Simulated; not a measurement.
# Ge8Pt4Ho4, PBE: a self-consistent calculation at fixed positions

Program: an electronic-structure code (development build), plane waves with its own PAW datasets. The cell matches entry 8104481 of the Crystallography Open Database, at 1.040 times its volume per atom.

## Input

Lengths are in Å, energies in eV and positions fractional. Keys for the starting density, mixing and convergence are left out.

```yaml
crystal:
  lattice:
    - [0.0, 8.815036, 0.0]
    - [4.347752, 0.0, 0.0]
    - [2.173876, 4.407518, -8.191034]
  atoms:
    - { symbol: Ge, position: [0.42482, 0.42482, 0.15036] }
    - { symbol: Ge, position: [0.57518, 0.57518, 0.84964] }
    - { symbol: Pt, position: [0.60165, 0.35253, 0.29494] }
    - { symbol: Pt, position: [0.10341, 0.35253, 0.29494] }
    - { symbol: Pt, position: [0.39835, 0.64747, 0.70506] }
    - { symbol: Pt, position: [0.89659, 0.64747, 0.70506] }
    - { symbol: Ho, position: [0.20244, 0.20244, 0.59512] }
    - { symbol: Ho, position: [0.79756, 0.79756, 0.40488] }
    - { symbol: Ge, position: [0.07463, 0.57463, 0.85074] }
    - { symbol: Ge, position: [0.92537, 0.42537, 0.14926] }
    - { symbol: Ho, position: [0.23683, 0.0, 0.0] }
    - { symbol: Ho, position: [0.76317, 0.0, 0.0] }
    - { symbol: Ge, position: [0.5486, 0.19925, 0.6015] }
    - { symbol: Ge, position: [0.8499, 0.19925, 0.6015] }
    - { symbol: Ge, position: [0.4514, 0.80075, 0.3985] }
    - { symbol: Ge, position: [0.1501, 0.80075, 0.3985] }
kpoints:
  mp_grid: { grid: [3, 4, 3], shift: [0.0, 0.5, 0.0] }
magnetization:
  spin_polarized: false
scf:
  occupations: { method: fermi_dirac }
  lower_state_search: "off"
hamiltonian:
  pseudopotentials: { kind: paw }
  xc: pbe
basis:
  ecutwfc: 420
```

## Result

- Free energy: -129733.3405 eV per cell, -8108.3338 eV per atom (its zero depends on the PAW datasets)
- Energy extrapolated to zero smearing: -129731.9369 eV per cell
- Valence electrons: 268
- k-points at the start of the run: 12
- Spin: not polarised

Electrons near each atom are the smooth valence density's integral over a sphere (radii in Å: Ge 1.40, Pt 1.40, Ho 1.40). The spheres may overlap, only waves up to 11 Å⁻¹ are summed, and the values aren't ionic charges.

| Atom | Electrons |
|---|---|
| Ge 1 | 13.04 |
| Ge 2 | 13.04 |
| Pt 3 | 17.24 |
| Pt 4 | 17.24 |
| Pt 5 | 17.24 |
| Pt 6 | 17.24 |
| Ho 7 | 19.00 |
| Ho 8 | 19.00 |
| Ge 9 | 13.20 |
| Ge 10 | 13.20 |
| Ho 11 | 18.87 |
| Ho 12 | 18.87 |
| Ge 13 | 13.15 |
| Ge 14 | 13.15 |
| Ge 15 | 13.15 |
| Ge 16 | 13.15 |

Long-wave Fourier components of the smooth valence density, as its integral over the cell times exp(-iG·r), in electrons:

| h k l | d, Å | Re | Im |
|---|---|---|---|
| 0 0 1 | 8.191 | -23.2 | 0.00 |
| 1 0 0 | 7.763 | 4.90 | 0.00 |
| 1 0 1 | 7.763 | 4.90 | 0.00 |
| 1 0 2 | 4.642 | -0.90 | 0.00 |
| 1 0 -1 | 4.642 | -0.90 | 0.00 |
| 2 0 1 | 4.407 | -24.3 | 0.00 |
| 0 1 0 | 4.202 | -17.1 | 0.00 |
| 0 1 1 | 4.202 | -17.1 | 0.00 |
| 0 0 2 | 4.096 | -2.53 | 0.00 |
| 1 1 1 | 3.899 | 8.76 | 0.00 |
| 1 -1 0 | 3.899 | 8.76 | 0.00 |
| 2 0 0 | 3.881 | -5.40 | 0.00 |
| 2 0 2 | 3.881 | -5.40 | 0.00 |
| 1 1 0 | 3.521 | -2.76 | 0.00 |

This state isn't known to be the ground state.
